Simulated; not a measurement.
# Al2H6, r2SCAN: a self-consistent calculation at fixed positions

Program: an electronic-structure code (development build), plane waves with its own PAW datasets. The cell is strained, with displaced atoms. It was generated, and needn't be a real material.

## Input

Lengths are in Å, energies in eV and positions fractional. Keys for the starting density, mixing and convergence are left out.

```yaml
crystal:
  lattice:
    - [2.276323, 3.921334, 0.013651]
    - [-2.221698, 3.889796, 0.018411]
    - [-0.022417, -2.58734, 4.019964]
  atoms:
    - { symbol: Al, position: [0.000641, 0.025266, 0.025416] }
    - { symbol: Al, position: [0.531425, 0.515532, 0.4973] }
    - { symbol: H, position: [0.907152, 0.615462, 0.747988] }
    - { symbol: H, position: [0.301124, 0.868495, 0.79299] }
    - { symbol: H, position: [0.638442, 0.260618, 0.748567] }
    - { symbol: H, position: [0.145236, 0.357209, 0.237262] }
    - { symbol: H, position: [0.747317, 0.060234, 0.222521] }
    - { symbol: H, position: [0.424927, 0.753908, 0.269605] }
kpoints:
  mp_grid: { grid: [5, 5, 5], shift: [0.0, 0.0, 0.0] }
magnetization:
  spin_polarized: false
scf:
  occupations: { method: fermi_dirac, width: 0.1004 }
  lower_state_search: "off"
hamiltonian:
  pseudopotentials: { kind: paw }
  xc: r2scan
basis:
  ecutwfc: 500
```

## Result

- Free energy: -1176.5616 eV per cell, -147.0702 eV per atom (its zero depends on the PAW datasets)
- Energy extrapolated to zero smearing: -1176.5616 eV per cell
- Valence electrons: 12
- k-points at the start of the run: 63
- Spin: not polarised

Electrons near each atom are the smooth valence density's integral over a sphere (radii in Å: Al 1.40, H 0.66). The spheres may overlap, only waves up to 11 Å⁻¹ are summed, and the values aren't ionic charges.

| Atom | Electrons |
|---|---|
| Al 1 | 2.32 |
| Al 2 | 2.28 |
| H 3 | 0.73 |
| H 4 | 0.71 |
| H 5 | 0.73 |
| H 6 | 0.75 |
| H 7 | 0.71 |
| H 8 | 0.74 |

Long-wave Fourier components of the smooth valence density, as its integral over the cell times exp(-iG·r), in electrons:

| h k l | d, Å | Re | Im |
|---|---|---|---|
| 0 0 1 | 4.030 | 0.31 | -0.13 |
| 1 0 0 | 3.733 | -0.33 | 0.27 |
| 1 1 -1 | 3.707 | -0.02 | -0.14 |
| 0 1 0 | 3.696 | 0.15 | 0.15 |
| 1 1 0 | 3.293 | 1.27 | -0.41 |
| 1 0 -1 | 3.287 | 1.79 | -0.23 |
| 0 1 -1 | 3.253 | 1.82 | 0.22 |
| 1 0 1 | 2.397 | -0.34 | 0.02 |
| 0 1 1 | 2.390 | -0.14 | -0.43 |
| 1 1 -2 | 2.381 | -0.64 | -0.25 |
| 2 1 -1 | 2.267 | -1.52 | 0.24 |
| 1 -1 0 | 2.249 | -1.46 | 0.46 |
| 1 2 -1 | 2.240 | -2.09 | 0.10 |
| 1 1 1 | 2.064 | 0.09 | 0.28 |

This state isn't known to be the ground state.
